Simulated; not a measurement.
# Na4O8Ga4, a composed functional: a self-consistent calculation at fixed positions

Program: an electronic-structure code (development build), plane waves with its own PAW datasets. The cell is a slab in vacuum. It was generated, and needn't be a real material.

## Input

Lengths are in Å, energies in eV and positions fractional. Keys for the starting density, mixing and convergence are left out.

```yaml
crystal:
  lattice:
    - [5.34213, 0.0, 0.0]
    - [-0.077278, 7.340062, 0.0]
    - [0.0, 0.0, 21.04218376]
  atoms:
    - { symbol: Na, position: [0.032384, 0.096719, 0.59604953] }
    - { symbol: Na, position: [0.521004, 0.854369, 0.54417962] }
    - { symbol: Na, position: [0.54201, 0.623904, 0.42773103] }
    - { symbol: Na, position: [0.016751, 0.358707, 0.44249768] }
    - { symbol: O, position: [0.082268, 0.824119, 0.5453551] }
    - { symbol: O, position: [0.582227, 0.126783, 0.58998863] }
    - { symbol: O, position: [0.571939, 0.304764, 0.46977611] }
    - { symbol: O, position: [0.069929, 0.657057, 0.40395047] }
    - { symbol: O, position: [0.163997, 0.10765, 0.42751738] }
    - { symbol: O, position: [0.647991, 0.929453, 0.43489514] }
    - { symbol: O, position: [0.676544, 0.574785, 0.57130237] }
    - { symbol: O, position: [0.185031, 0.418932, 0.56007965] }
    - { symbol: Ga, position: [0.995122, 0.856153, 0.45576876] }
    - { symbol: Ga, position: [0.489512, 0.132416, 0.4196305] }
    - { symbol: Ga, position: [0.545439, 0.354549, 0.55414663] }
    - { symbol: Ga, position: [0.017253, 0.616923, 0.57378519] }
kpoints:
  mp_grid: { grid: [4, 3, 1], shift: [0.5, 0.5, 0.0] }
magnetization:
  spin_polarized: false
scf:
  occupations: { method: fermi_dirac }
  lower_state_search: "off"
hamiltonian:
  pseudopotentials: { kind: paw }
  xc:
    exchange: { pbe: { weight: 1.0, kappa: 0.954, mu: 0.1996 } }
    correlation: pbe
efield:
  axis: 3
  dipole_correction: true
  amplitude: -0.158
basis:
  ecutwfc: 420
```

## Result

- Free energy: -25573.8165 eV per cell, -1598.3635 eV per atom (its zero depends on the PAW datasets)
- Energy extrapolated to zero smearing: -25573.8153 eV per cell
- Valence electrons: 136
- k-points at the start of the run: 6
- Spin: not polarised

Electrons near each atom are the smooth valence density's integral over a sphere (radii in Å: Na 1.40, O 0.95, Ga 1.40). The spheres may overlap, only waves up to 11 Å⁻¹ are summed, and the values aren't ionic charges.

| Atom | Electrons |
|---|---|
| Na 1 | 8.24 |
| Na 2 | 8.45 |
| Na 3 | 8.26 |
| Na 4 | 8.51 |
| O 5 | 5.81 |
| O 6 | 5.59 |
| O 7 | 5.82 |
| O 8 | 5.54 |
| O 9 | 5.70 |
| O 10 | 5.72 |
| O 11 | 5.74 |
| O 12 | 5.70 |
| Ga 13 | 12.48 |
| Ga 14 | 13.70 |
| Ga 15 | 13.26 |
| Ga 16 | 13.68 |

Long-wave Fourier components of the smooth valence density, as its integral over the cell times exp(-iG·r), in electrons:

| h k l | d, Å | Re | Im |
|---|---|---|---|
| 0 0 1 | 21.042 | -123 | 0.90 |
| 0 0 2 | 10.521 | 87.4 | -1.34 |
| 0 1 0 | 7.340 | 1.12 | -0.63 |
| 0 0 3 | 7.014 | -39.6 | 1.10 |
| 0 1 1 | 6.931 | 0.63 | -5.54 |
| 0 1 -1 | 6.931 | -1.73 | 5.60 |
| 0 1 2 | 6.020 | -1.89 | 12.2 |
| 0 1 -2 | 6.020 | 0.25 | -9.27 |
| 1 0 0 | 5.342 | -0.21 | 1.84 |
| 0 0 4 | 5.261 | -8.09 | -0.29 |
| 1 0 1 | 5.178 | -1.17 | 0.65 |
| 1 0 -1 | 5.178 | 2.70 | -4.60 |
| 0 1 3 | 5.071 | 1.25 | -18.2 |
| 0 1 -3 | 5.071 | 2.97 | 11.7 |

This state isn't known to be the ground state.
